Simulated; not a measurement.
# Mn4Si4, r2SCAN: a self-consistent calculation at fixed positions

Program: an electronic-structure code (development build), plane waves with its own PAW datasets. The cell is strained, with displaced atoms. It was generated, and needn't be a real material.

## Input

Lengths are in Å, energies in eV and positions fractional. Keys for the starting density, mixing and convergence are left out.

```yaml
crystal:
  lattice:
    - [4.612935, -0.012705, -0.001734]
    - [-0.012705, 4.602413, 0.002623]
    - [-0.001734, 0.002623, 4.612394]
  atoms:
    - { symbol: Mn, position: [0.175013, 0.203388, 0.09043] }
    - { symbol: Mn, position: [0.371298, 0.858577, 0.635584] }
    - { symbol: Mn, position: [0.5771, 0.336406, 0.788929] }
    - { symbol: Mn, position: [0.866864, 0.652776, 0.380171] }
    - { symbol: Si, position: [0.775475, 0.862539, 0.78129] }
    - { symbol: Si, position: [0.599965, 0.165802, 0.280632] }
    - { symbol: Si, position: [0.40756, 0.648247, 0.225613] }
    - { symbol: Si, position: [0.19064, 0.397914, 0.609994] }
kpoints:
  mp_grid: { grid: [4, 4, 4], shift: [0.0, 0.5, 0.5] }
magnetization:
  spin_polarized: false
scf:
  occupations: { method: fermi_dirac }
  lower_state_search: "off"
hamiltonian:
  pseudopotentials: { kind: paw }
  xc: r2scan
basis:
  ecutwfc: 500
```

## Result

- Free energy: -18168.0894 eV per cell, -2271.0112 eV per atom (its zero depends on the PAW datasets)
- Energy extrapolated to zero smearing: -18167.9266 eV per cell
- Valence electrons: 76
- k-points at the start of the run: 32
- Spin: not polarised

Electrons near each atom are the smooth valence density's integral over a sphere (radii in Å: Mn 1.40, Si 1.40). The spheres may overlap, only waves up to 11 Å⁻¹ are summed, and the values aren't ionic charges.

| Atom | Electrons |
|---|---|
| Mn 1 | 15.01 |
| Mn 2 | 15.57 |
| Mn 3 | 15.42 |
| Mn 4 | 15.25 |
| Si 5 | 4.23 |
| Si 6 | 4.02 |
| Si 7 | 4.20 |
| Si 8 | 4.54 |

Long-wave Fourier components of the smooth valence density, as its integral over the cell times exp(-iG·r), in electrons:

| h k l | d, Å | Re | Im |
|---|---|---|---|
| 1 0 0 | 4.613 | -8.46 | -5.00 |
| 0 0 1 | 4.612 | -5.42 | 5.60 |
| 0 1 0 | 4.602 | -2.80 | -2.52 |
| 1 -1 0 | 3.267 | 3.33 | -16.1 |
| 1 0 -1 | 3.263 | 0.32 | 13.4 |
| 1 0 1 | 3.260 | 2.03 | -27.0 |
| 0 1 1 | 3.260 | 4.73 | -19.6 |
| 0 1 -1 | 3.256 | -0.48 | -24.9 |
| 1 1 0 | 3.249 | -8.80 | -8.77 |
| 1 -1 -1 | 2.668 | 10.2 | 17.1 |
| 1 -1 1 | 2.664 | 15.8 | -6.88 |
| 1 1 1 | 2.657 | 1.91 | 18.3 |
| 1 1 -1 | 2.656 | 3.59 | -16.8 |
| 2 0 0 | 2.306 | -1.66 | 3.13 |

This state isn't known to be the ground state.
